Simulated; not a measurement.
# Ca2Zn2Lu2, r2SCAN with spin-orbit coupling: a self-consistent calculation at fixed positions

Program: an electronic-structure code (development build), plane waves with its own PAW datasets. The cell is a known structure type with other elements put in, then strained and with its atoms displaced. It was generated, and needn't be a real material.

## Input

Lengths are in Å, energies in eV and positions fractional. Keys for the starting density, mixing and convergence are left out.

```yaml
crystal:
  lattice:
    - [4.47579, 0.097633, -0.111844]
    - [-2.153342, 3.855524, 0.115002]
    - [-0.183276, 0.111789, 7.211614]
  atoms:
    - { symbol: Ca, position: [0.008996, 0.0356, 0.238794] }
    - { symbol: Ca, position: [0.988029, 0.00519, 0.74464] }
    - { symbol: Zn, position: [0.320924, 0.670605, 0.067304] }
    - { symbol: Zn, position: [0.692601, 0.350189, 0.558014] }
    - { symbol: Lu, position: [0.330037, 0.672819, 0.475119] }
    - { symbol: Lu, position: [0.675493, 0.318568, 0.976684] }
kpoints:
  mp_grid: { grid: [5, 5, 3], shift: [0.0, 0.0, 0.5] }
magnetization:
  noncollinear: true
  spin_orbit: true
scf:
  occupations: { method: methfessel_paxton, width: 0.1541 }
hamiltonian:
  pseudopotentials: { kind: paw_fr }
  xc: r2scan
basis:
  ecutwfc: 500
```

## Result

- Free energy: -39725.0274 eV per cell, -6620.8379 eV per atom (its zero depends on the PAW datasets)
- Energy extrapolated to zero smearing: -39725.0258 eV per cell
- Valence electrons: 94
- k-points at the start of the run: 38
- Spin: spinor wavefunctions, with every site's spin moment under 0.01 μB

Electrons near each atom are the smooth valence density's integral over a sphere (radii in Å: Ca 1.40, Zn 1.40, Lu 1.40). The spheres may overlap, only waves up to 11 Å⁻¹ are summed, and the values aren't ionic charges.

| Atom | Electrons |
|---|---|
| Ca 1 | 8.68 |
| Ca 2 | 8.67 |
| Zn 3 | 11.67 |
| Zn 4 | 11.65 |
| Lu 5 | 23.06 |
| Lu 6 | 23.08 |

Long-wave Fourier components of the smooth valence density, as its integral over the cell times exp(-iG·r), in electrons:

| h k l | d, Å | Re | Im |
|---|---|---|---|
| 0 0 1 | 7.202 | 0.11 | -0.82 |
| 1 0 0 | 3.954 | -12.2 | 0.77 |
| 0 1 0 | 3.900 | -14.1 | -1.52 |
| 1 -1 0 | 3.805 | -20.3 | 2.60 |
| 0 0 2 | 3.601 | 36.4 | -3.27 |
| 1 0 -1 | 3.509 | 12.4 | 16.2 |
| 0 1 1 | 3.477 | 11.9 | -18.4 |
| 1 -1 -1 | 3.450 | -11.9 | -16.0 |
| 1 0 1 | 3.424 | -11.9 | 17.3 |
| 0 1 -1 | 3.384 | -7.52 | -18.7 |
| 1 -1 1 | 3.284 | 9.07 | -14.8 |
| 1 0 -2 | 2.702 | -28.4 | 2.21 |
| 1 -1 -2 | 2.697 | -34.3 | -1.01 |
| 0 1 2 | 2.689 | -28.7 | 1.25 |

This state isn't known to be the ground state.
